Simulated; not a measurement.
# La2, PBE: a self-consistent calculation at fixed positions

Program: an electronic-structure code (development build), plane waves with its own PAW datasets. The cell is strained, with displaced atoms. It was generated, and needn't be a real material.

## Input

Lengths are in Å, energies in eV and positions fractional. Keys for the starting density, mixing and convergence are left out.

```yaml
crystal:
  lattice:
    - [3.703238, 0.006207, -0.002299]
    - [-1.846244, 3.199263, 0.001124]
    - [-0.003721, -4.7e-05, 5.982403]
  atoms:
    - { symbol: La, position: [0.363595, 0.668141, 0.240967] }
    - { symbol: La, position: [0.615628, 0.355039, 0.758975] }
kpoints:
  mp_grid: { grid: [6, 6, 3], shift: [0.5, 0.0, 0.5] }
magnetization:
  spin_polarized: false
scf:
  occupations: { method: fermi_dirac }
  lower_state_search: "off"
hamiltonian:
  pseudopotentials: { kind: paw }
  xc: pbe
basis:
  ecutwfc: 420
```

## Result

- Free energy: -12500.1229 eV per cell, -6250.0614 eV per atom (its zero depends on the PAW datasets)
- Energy extrapolated to zero smearing: -12500.0538 eV per cell
- Valence electrons: 22
- k-points at the start of the run: 54
- Spin: not polarised

Electrons near each atom are the smooth valence density's integral over a sphere (radii in Å: La 1.40). The spheres may overlap, only waves up to 11 Å⁻¹ are summed, and the values aren't ionic charges.

| Atom | Electrons |
|---|---|
| La 1 | 8.30 |
| La 2 | 8.30 |

Long-wave Fourier components of the smooth valence density, as its integral over the cell times exp(-iG·r), in electrons:

| h k l | d, Å | Re | Im |
|---|---|---|---|
| 0 0 1 | 5.982 | 0.95 | 0.00 |
| 1 0 0 | 3.211 | -6.20 | -0.41 |
| 0 1 0 | 3.202 | -4.87 | 0.35 |
| 1 -1 0 | 3.201 | -1.76 | -0.24 |
| 0 0 2 | 2.991 | -7.75 | 0.00 |
| 1 0 -1 | 2.830 | 4.75 | 0.31 |
| 1 0 1 | 2.828 | -5.32 | -0.35 |
| 1 -1 -1 | 2.824 | -6.92 | -0.96 |
| 0 1 -1 | 2.823 | -6.09 | 0.45 |
| 0 1 1 | 2.823 | 5.63 | -0.41 |
| 1 -1 1 | 2.821 | 6.74 | 0.94 |
| 1 0 -2 | 2.190 | 3.07 | 0.20 |
| 1 0 2 | 2.187 | 2.48 | 0.16 |
| 1 -1 -2 | 2.187 | 0.41 | 0.06 |

This state isn't known to be the ground state.
